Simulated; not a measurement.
# Sn3Pr, a composed functional: a self-consistent calculation at fixed positions

Program: an electronic-structure code (development build), plane waves with its own PAW datasets. The cell is disordered. It was generated, and needn't be a real material.

## Input

Lengths are in Å, energies in eV and positions fractional. Keys for the starting density, mixing and convergence are left out.

```yaml
crystal:
  lattice:
    - [3.974566, -0.084354, -0.716464]
    - [0.789258, 5.385673, 0.488179]
    - [-0.342909, -0.29073, 5.029908]
  atoms:
    - { symbol: Sn, position: [0.757908, 0.950162, 0.564156] }
    - { symbol: Sn, position: [0.483047, 0.69098, 0.918214] }
    - { symbol: Sn, position: [0.239736, 0.671796, 0.370674] }
    - { symbol: Pr, position: [0.005631, 0.207024, 0.098214] }
kpoints:
  mp_grid: { grid: [5, 4, 4], shift: [0.0, 0.5, 0.5] }
magnetization:
  spin_polarized: false
scf:
  occupations: { method: fermi_dirac }
  lower_state_search: standard
hamiltonian:
  pseudopotentials: { kind: paw }
  xc: { exchange: r2scan, correlation: pbe }
basis:
  ecutwfc: 500
```

## Result

- Free energy: -25060.5224 eV per cell, -6265.1306 eV per atom (its zero depends on the PAW datasets)
- Energy extrapolated to zero smearing: -25060.3536 eV per cell
- Valence electrons: 55
- k-points at the start of the run: 40
- Spin: not polarised

Electrons near each atom are the smooth valence density's integral over a sphere (radii in Å: Sn 1.40, Pr 1.40). The spheres may overlap, only waves up to 11 Å⁻¹ are summed, and the values aren't ionic charges.

| Atom | Electrons |
|---|---|
| Sn 1 | 12.48 |
| Sn 2 | 12.44 |
| Sn 3 | 12.58 |
| Pr 4 | 10.46 |

Long-wave Fourier components of the smooth valence density, as its integral over the cell times exp(-iG·r), in electrons:

| h k l | d, Å | Re | Im |
|---|---|---|---|
| 0 1 0 | 5.428 | 3.96 | 15.2 |
| 0 0 1 | 4.893 | -0.80 | -3.56 |
| 1 0 0 | 3.893 | -1.16 | -1.31 |
| 0 1 1 | 3.728 | -10.2 | -2.26 |
| 0 1 -1 | 3.548 | -3.29 | -10.0 |
| 1 0 -1 | 3.494 | 6.68 | 5.55 |
| 1 1 0 | 3.351 | 11.0 | -0.78 |
| 1 1 -1 | 3.032 | 1.07 | -16.5 |
| 1 -1 0 | 3.005 | -0.72 | 24.2 |
| 1 -1 -1 | 2.852 | 6.76 | -4.82 |
| 1 0 1 | 2.736 | -11.4 | -9.30 |
| 0 2 0 | 2.714 | -7.37 | -9.21 |
| 1 1 1 | 2.557 | 1.87 | -21.7 |
| 0 0 2 | 2.447 | 8.96 | 3.82 |

This state isn't known to be the ground state.
